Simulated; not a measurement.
# Cr3AlB4, r2SCAN +U: a self-consistent calculation at fixed positions

Program: an electronic-structure code (development build), plane waves with its own PAW datasets. The cell is strained, with displaced atoms. It was generated, and needn't be a real material.

## Input

Lengths are in Å, energies in eV and positions fractional. Keys for the starting density, mixing and convergence are left out.

```yaml
crystal:
  lattice:
    - [2.954783, -0.04867, 0.032447]
    - [-0.130821, 8.043262, -0.037318]
    - [0.032229, -0.01379, 2.938746]
  atoms:
    - { symbol: Cr, position: [0.002389, 0.314518, 0.001215] }
    - { symbol: Cr, position: [0.99833, 0.683449, 0.999493] }
    - { symbol: Al, position: [0.488286, 0.498438, 0.503703] }
    - { symbol: B, position: [0.490295, 0.210449, 0.484363] }
    - { symbol: B, position: [0.497499, 0.786786, 0.502938] }
    - { symbol: B, position: [0.99875, 0.109356, 0.494319] }
    - { symbol: B, position: [0.013925, 0.891538, 0.504668] }
    - { symbol: Cr, position: [0.502709, 0.002636, 0.009936] }
kpoints:
  mp_grid: { grid: [6, 3, 6], shift: [0.0, 0.5, 0.0] }
magnetization:
  spin_polarized: false
scf:
  occupations: { method: fermi_dirac, width: 0.1169 }
  lower_state_search: "off"
hamiltonian:
  pseudopotentials: { kind: paw }
  xc: r2scan
  hubbard: { projectors: atomic, sites: [{ species: Cr, l: d, u_eff: 4.39 }] }
basis:
  ecutwfc: 500
```

## Result

- Free energy: -11303.0893 eV per cell, -1412.8862 eV per atom (its zero depends on the PAW datasets)
- Energy extrapolated to zero smearing: -11303.0443 eV per cell
- Valence electrons: 57
- k-points at the start of the run: 56
- Spin: not polarised

Electrons near each atom are the smooth valence density's integral over a sphere (radii in Å: Cr 1.40, Al 1.40, B 1.15). The spheres may overlap, only waves up to 11 Å⁻¹ are summed, and the values aren't ionic charges.

| Atom | Electrons |
|---|---|
| Cr 1 | 14.09 |
| Cr 2 | 14.06 |
| Al 3 | 2.74 |
| B 4 | 3.46 |
| B 5 | 3.40 |
| B 6 | 3.62 |
| B 7 | 3.56 |
| Cr 8 | 14.30 |

Eigenvalues of the Hubbard occupation matrices (for one spin):

- Cr 1 3d: 0.47 0.48 0.75 0.81 0.84
- Cr 2 3d: 0.47 0.48 0.75 0.81 0.84
- Cr 8 3d: 0.49 0.64 0.72 0.74 0.76

Long-wave Fourier components of the smooth valence density, as the integral over the cell of the density times exp(-iG·r), in electrons:

| h k l | d, Å | Re | Im |
|---|---|---|---|
| 0 1 0 | 8.040 | 5.59 | -0.31 |
| 0 2 0 | 4.020 | -5.47 | -0.61 |
| 1 0 0 | 2.953 | 8.93 | -0.16 |
| 0 0 1 | 2.938 | 22.1 | -0.75 |
| 1 -1 0 | 2.802 | -14.3 | 0.00 |
| 0 1 -1 | 2.768 | -0.02 | 0.41 |
| 0 1 1 | 2.752 | -0.61 | -0.79 |
| 1 1 0 | 2.743 | -14.5 | 0.18 |
| 0 3 0 | 2.680 | 22.2 | -0.16 |
| 1 -2 0 | 2.418 | -17.1 | 0.06 |
| 0 2 -1 | 2.382 | -1.57 | 0.04 |
| 0 2 1 | 2.362 | -1.70 | -0.77 |
| 1 2 0 | 2.344 | -16.2 | 0.34 |
| 1 0 1 | 2.106 | 6.82 | 0.67 |

This state isn't known to be the ground state. Spin polarisation was switched off, and a magnetic state may lie much lower.
